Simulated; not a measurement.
# NS2Cl12SbCs2W, r2SCAN: a self-consistent calculation at fixed positions

Program: an electronic-structure code (development build), plane waves with its own PAW datasets. The cell is a stack of two films. It was generated, and needn't be a real material.

## Input

Lengths are in Å, energies in eV and positions fractional. Keys for the starting density, mixing and convergence are left out.

```yaml
crystal:
  lattice:
    - [7.368091, -0.084699, 0.055322]
    - [-3.609487, -6.255627, 0.034177]
    - [0.096558, -0.124624, 12.958707]
  atoms:
    - { symbol: "N", position: [0.535253, 0.375437, 0.093707] }
    - { symbol: S, position: [0.404723, 0.333482, 0.177994] }
    - { symbol: S, position: [0.712921, 0.472459, 0.00669] }
    - { symbol: Cl, position: [0.840874, 0.537637, 0.463948] }
    - { symbol: Cl, position: [0.322035, 0.763413, 0.187713] }
    - { symbol: Sb, position: [0.107084, 0.668073, 0.318282] }
    - { symbol: Cl, position: [0.270754, 0.015644, 0.411095] }
    - { symbol: Cl, position: [0.928999, 0.812598, 0.245295] }
    - { symbol: Cl, position: [0.298971, 0.489154, 0.426318] }
    - { symbol: Cl, position: [0.892901, 0.31688, 0.237742] }
    - { symbol: Cs, position: [0.656606, 0.18256, 0.571209] }
    - { symbol: Cs, position: [0.957016, 0.830338, 0.795466] }
    - { symbol: Cl, position: [0.94231, 0.316622, 0.819557] }
    - { symbol: Cl, position: [0.112828, 0.678682, 0.571091] }
    - { symbol: Cl, position: [0.645291, 0.674464, 0.558284] }
    - { symbol: Cl, position: [0.475098, 0.372338, 0.797992] }
    - { symbol: Cl, position: [0.099426, 0.16254, 0.553233] }
    - { symbol: Cl, position: [0.475236, 0.852992, 0.835013] }
    - { symbol: W, position: [0.659546, 0.174819, 0.93986] }
kpoints:
  mp_grid: { grid: [3, 3, 2], shift: [0.0, 0.0, 0.5] }
magnetization:
  spin_polarized: false
scf:
  occupations: { method: gaussian, width: 0.1238 }
  lower_state_search: "off"
hamiltonian:
  pseudopotentials: { kind: paw }
  xc: r2scan
basis:
  ecutwfc: 500
```

## Result

- Free energy: -43469.9580 eV per cell, -2287.8925 eV per atom (its zero depends on the PAW datasets)
- Energy extrapolated to zero smearing: -43469.8542 eV per cell
- Valence electrons: 148
- k-points at the start of the run: 9
- Spin: not polarised

Electrons near each atom are the smooth valence density's integral over a sphere (radii in Å: N 1.02, S 1.32, Cl 1.28, Sb 1.40, Cs 1.40, W 1.40). The spheres may overlap, only waves up to 11 Å⁻¹ are summed, and the values aren't ionic charges.

| Atom | Electrons |
|---|---|
| N 1 | 5.60 |
| S 2 | 6.32 |
| S 3 | 6.09 |
| Cl 4 | 6.29 |
| Cl 5 | 6.37 |
| Sb 6 | 13.28 |
| Cl 7 | 6.19 |
| Cl 8 | 6.31 |
| Cl 9 | 6.07 |
| Cl 10 | 6.20 |
| Cs 11 | 6.76 |
| Cs 12 | 6.68 |
| Cl 13 | 6.20 |
| Cl 14 | 6.14 |
| Cl 15 | 6.12 |
| Cl 16 | 6.08 |
| Cl 17 | 6.08 |
| Cl 18 | 6.18 |
| W 19 | 12.27 |

Long-wave Fourier components of the smooth valence density, as its integral over the cell times exp(-iG·r), in electrons:

| h k l | d, Å | Re | Im |
|---|---|---|---|
| 0 0 1 | 12.956 | -12.3 | -6.42 |
| 0 0 2 | 6.478 | -1.30 | 16.0 |
| 1 0 0 | 6.423 | 4.50 | 4.21 |
| 0 1 0 | 6.296 | -16.1 | -0.88 |
| 1 -1 0 | 6.295 | -22.3 | -21.7 |
| 1 0 1 | 5.807 | -38.3 | 6.61 |
| 0 1 1 | 5.706 | 17.4 | -4.86 |
| 1 0 -1 | 5.704 | -1.54 | 29.2 |
| 1 -1 1 | 5.668 | -13.3 | 6.63 |
| 1 -1 -1 | 5.655 | 3.00 | -7.14 |
| 0 1 -1 | 5.620 | -8.44 | -28.3 |
| 1 0 2 | 4.613 | -11.7 | 20.1 |
| 0 1 2 | 4.559 | -4.96 | -13.4 |
| 1 -1 2 | 4.521 | 1.69 | -19.4 |

This state isn't known to be the ground state.
